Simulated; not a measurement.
# Au2Rb2Se2, r2SCAN0: a self-consistent calculation at fixed positions

Program: an electronic-structure code (development build), plane waves with its own PAW datasets. The cell is a known structure type with other elements put in, at an estimated volume, with no exact symmetry. It was generated, and needn't be a real material.

## Input

Lengths are in Å, energies in eV and positions fractional. Keys for the starting density, mixing and convergence are left out.

```yaml
crystal:
  lattice:
    - [3.59055879, 4.19895598, 0.01838381]
    - [3.3380575, -3.99342828, -0.03260778]
    - [0.01414449, -0.04127354, -6.78767137]
  atoms:
    - { symbol: Au, position: [0.998762, 0.980331, 0.94987] }
    - { symbol: Au, position: [0.012247, 0.003433, 0.515309] }
    - { symbol: Rb, position: [0.384779, 0.646601, 0.762806] }
    - { symbol: Rb, position: [0.60262, 0.349091, 0.255009] }
    - { symbol: Se, position: [0.799279, 0.196137, 0.731665] }
    - { symbol: Se, position: [0.189791, 0.798565, 0.25496] }
kpoints:
  mp_grid: { grid: [2, 2, 2], shift: [0, 0, 0] }
magnetization:
  spin_polarized: false
scf:
  occupations: { method: fermi_dirac }
hamiltonian:
  pseudopotentials: { kind: paw }
  xc: r2scan0
basis:
  ecutwfc: 500
```

## Result

The hybrid ran on the mesh above. Its free energy and density were then corrected to a 4×4×3 mesh, by adding the change that an r2SCAN run showed between the two meshes.

- Free energy: -43835.9263 eV per cell, -7305.9877 eV per atom (its zero depends on the PAW datasets)
- Valence electrons: 88
- k-points at the start of the run: 8
- Spin: not polarised

Electrons near each atom are the smooth valence density's integral over a sphere (radii in Å: Au 1.40, Rb 1.40, Se 1.40). The spheres may overlap, only waves up to 11 Å⁻¹ are summed, and the values aren't ionic charges.

| Atom | Electrons |
|---|---|
| Au 1 | 18.04 |
| Au 2 | 18.13 |
| Rb 3 | 7.47 |
| Rb 4 | 7.46 |
| Se 5 | 15.56 |
| Se 6 | 15.17 |

Long-wave Fourier components of the smooth valence density, as the integral over the cell of the density times exp(-iG·r), in electrons:

| h k l | d, Å | Re | Im |
|---|---|---|---|
| 0 0 1 | 6.787 | -2.57 | 6.80 |
| 1 0 0 | 5.448 | 31.6 | -1.24 |
| 0 1 0 | 5.132 | 32.8 | 1.69 |
| 1 0 -1 | 4.258 | 15.7 | -5.67 |
| 1 0 1 | 4.239 | -18.5 | 5.20 |
| 0 1 1 | 4.116 | 13.2 | 9.70 |
| 1 -1 0 | 4.090 | 7.92 | -2.85 |
| 0 1 -1 | 4.071 | -16.2 | -2.58 |
| 1 -1 -1 | 3.523 | 24.8 | -5.68 |
| 1 -1 1 | 3.484 | -23.2 | 4.11 |
| 1 1 0 | 3.459 | 58.9 | 2.12 |
| 0 0 2 | 3.394 | -9.72 | 4.28 |
| 1 1 1 | 3.088 | 0.26 | 7.39 |
| 1 1 -1 | 3.076 | -4.16 | -2.42 |

This state isn't known to be the ground state.
